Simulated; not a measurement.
# Ti2Cd, PBE: a self-consistent calculation at fixed positions

Program: an electronic-structure code (development build), plane waves with its own PAW datasets. The cell is strained, with displaced atoms. It was generated, and needn't be a real material.

## Input

Lengths are in Å, energies in eV and positions fractional. Keys for the starting density, mixing and convergence are left out.

```yaml
crystal:
  lattice:
    - [-0.015385, 2.948593, 0.033671]
    - [2.831154, -0.015385, -0.010826]
    - [1.43324, 1.387744, -6.513722]
  atoms:
    - { symbol: Ti, position: [0.347379, 0.331034, 0.341131] }
    - { symbol: Ti, position: [0.711018, 0.686724, 0.65157] }
    - { symbol: Cd, position: [0.981673, 0.948808, 0.006991] }
kpoints:
  mp_grid: { grid: [6, 6, 3], shift: [0.0, 0.5, 0.0] }
magnetization:
  spin_polarized: false
scf:
  occupations: { method: fermi_dirac }
  lower_state_search: "off"
hamiltonian:
  pseudopotentials: { kind: paw }
  xc: pbe
basis:
  ecutwfc: 420
```

## Result

- Free energy: -13253.9002 eV per cell, -4417.9667 eV per atom (its zero depends on the PAW datasets)
- Energy extrapolated to zero smearing: -13253.8505 eV per cell
- Valence electrons: 44
- k-points at the start of the run: 54
- Spin: not polarised

Electrons near each atom are the smooth valence density's integral over a sphere (radii in Å: Ti 1.40, Cd 1.40). The spheres may overlap, only waves up to 11 Å⁻¹ are summed, and the values aren't ionic charges.

| Atom | Electrons |
|---|---|
| Ti 1 | 10.90 |
| Ti 2 | 10.86 |
| Cd 3 | 18.96 |

Long-wave Fourier components of the smooth valence density, as its integral over the cell times exp(-iG·r), in electrons:

| h k l | d, Å | Re | Im |
|---|---|---|---|
| 0 0 1 | 6.524 | 6.21 | -1.08 |
| 0 0 2 | 3.262 | 8.53 | -1.50 |
| 1 0 0 | 2.890 | 7.32 | 2.57 |
| 1 0 1 | 2.861 | 5.86 | 2.10 |
| 0 1 1 | 2.771 | 5.48 | 3.72 |
| 0 1 0 | 2.762 | 6.14 | 4.34 |
| 1 0 -1 | 2.467 | 23.1 | -0.63 |
| 1 0 2 | 2.414 | 23.0 | -1.32 |
| 0 1 2 | 2.381 | 22.5 | 2.46 |
| 0 1 -1 | 2.365 | 21.8 | 3.04 |
| 0 0 3 | 2.175 | 20.4 | -0.61 |
| 1 -1 0 | 2.053 | 19.2 | -3.21 |
| 1 1 1 | 2.031 | 18.2 | 1.48 |
| 1 0 -2 | 1.977 | 2.44 | 3.32 |

This state isn't known to be the ground state.
